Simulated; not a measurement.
# Tl3AsCo3, PBE: a self-consistent calculation at fixed positions

Program: an electronic-structure code (development build), plane waves with its own PAW datasets. The cell is a known structure type with other elements put in, then strained and with its atoms displaced. It was generated, and needn't be a real material.

## Input

Lengths are in Å, energies in eV and positions fractional. Keys for the starting density, mixing and convergence are left out.

```yaml
crystal:
  lattice:
    - [5.674562, -0.030828, -0.078128]
    - [-1.581392, 5.43615, 0.080536]
    - [-1.610203, -1.979626, 5.133914]
  atoms:
    - { symbol: Tl, position: [0.005064, 0.999099, 0.617695] }
    - { symbol: Tl, position: [0.603129, 0.991049, 0.987161] }
    - { symbol: Tl, position: [0.995465, 0.599979, 0.993841] }
    - { symbol: As, position: [0.443718, 0.444405, 0.440556] }
    - { symbol: Co, position: [0.432817, 0.429357, 0.062907] }
    - { symbol: Co, position: [0.061459, 0.429735, 0.424485] }
    - { symbol: Co, position: [0.438603, 0.062415, 0.431104] }
kpoints:
  mp_grid: { grid: [4, 4, 4], shift: [0.0, 0.5, 0.0] }
magnetization:
  spin_polarized: false
scf:
  occupations: { method: fermi_dirac }
  lower_state_search: "off"
hamiltonian:
  pseudopotentials: { kind: paw }
  xc: pbe
basis:
  ecutwfc: 420
```

## Result

- Free energy: -54561.9598 eV per cell, -7794.5657 eV per atom (its zero depends on the PAW datasets)
- Energy extrapolated to zero smearing: -54561.7877 eV per cell
- Valence electrons: 105
- k-points at the start of the run: 32
- Spin: not polarised

Electrons near each atom are the smooth valence density's integral over a sphere (radii in Å: Tl 1.40, As 1.40, Co 1.39). The spheres may overlap, only waves up to 11 Å⁻¹ are summed, and the values aren't ionic charges.

| Atom | Electrons |
|---|---|
| Tl 1 | 11.21 |
| Tl 2 | 11.21 |
| Tl 3 | 11.23 |
| As 4 | 14.62 |
| Co 5 | 16.45 |
| Co 6 | 16.44 |
| Co 7 | 16.40 |

Long-wave Fourier components of the smooth valence density, as its integral over the cell times exp(-iG·r), in electrons:

| h k l | d, Å | Re | Im |
|---|---|---|---|
| 0 0 1 | 5.133 | -12.4 | -15.8 |
| 0 1 0 | 5.079 | -13.3 | -16.6 |
| 1 0 0 | 5.018 | -13.6 | -16.0 |
| 1 0 -1 | 4.580 | 2.57 | -0.46 |
| 1 -1 0 | 4.540 | 1.34 | 0.24 |
| 0 1 -1 | 4.487 | 2.27 | -1.72 |
| 1 -1 -1 | 3.461 | 0.41 | -3.55 |
| 1 1 -1 | 3.345 | -0.06 | 2.34 |
| 1 -1 1 | 3.344 | 1.60 | 3.33 |
| 0 1 1 | 3.104 | -14.3 | 25.6 |
| 1 0 1 | 3.047 | -13.1 | 23.8 |
| 1 1 0 | 3.037 | -14.0 | 23.3 |
| 1 0 -2 | 2.757 | -18.1 | -3.41 |
| 1 -2 0 | 2.724 | -17.1 | -4.03 |

This state isn't known to be the ground state.
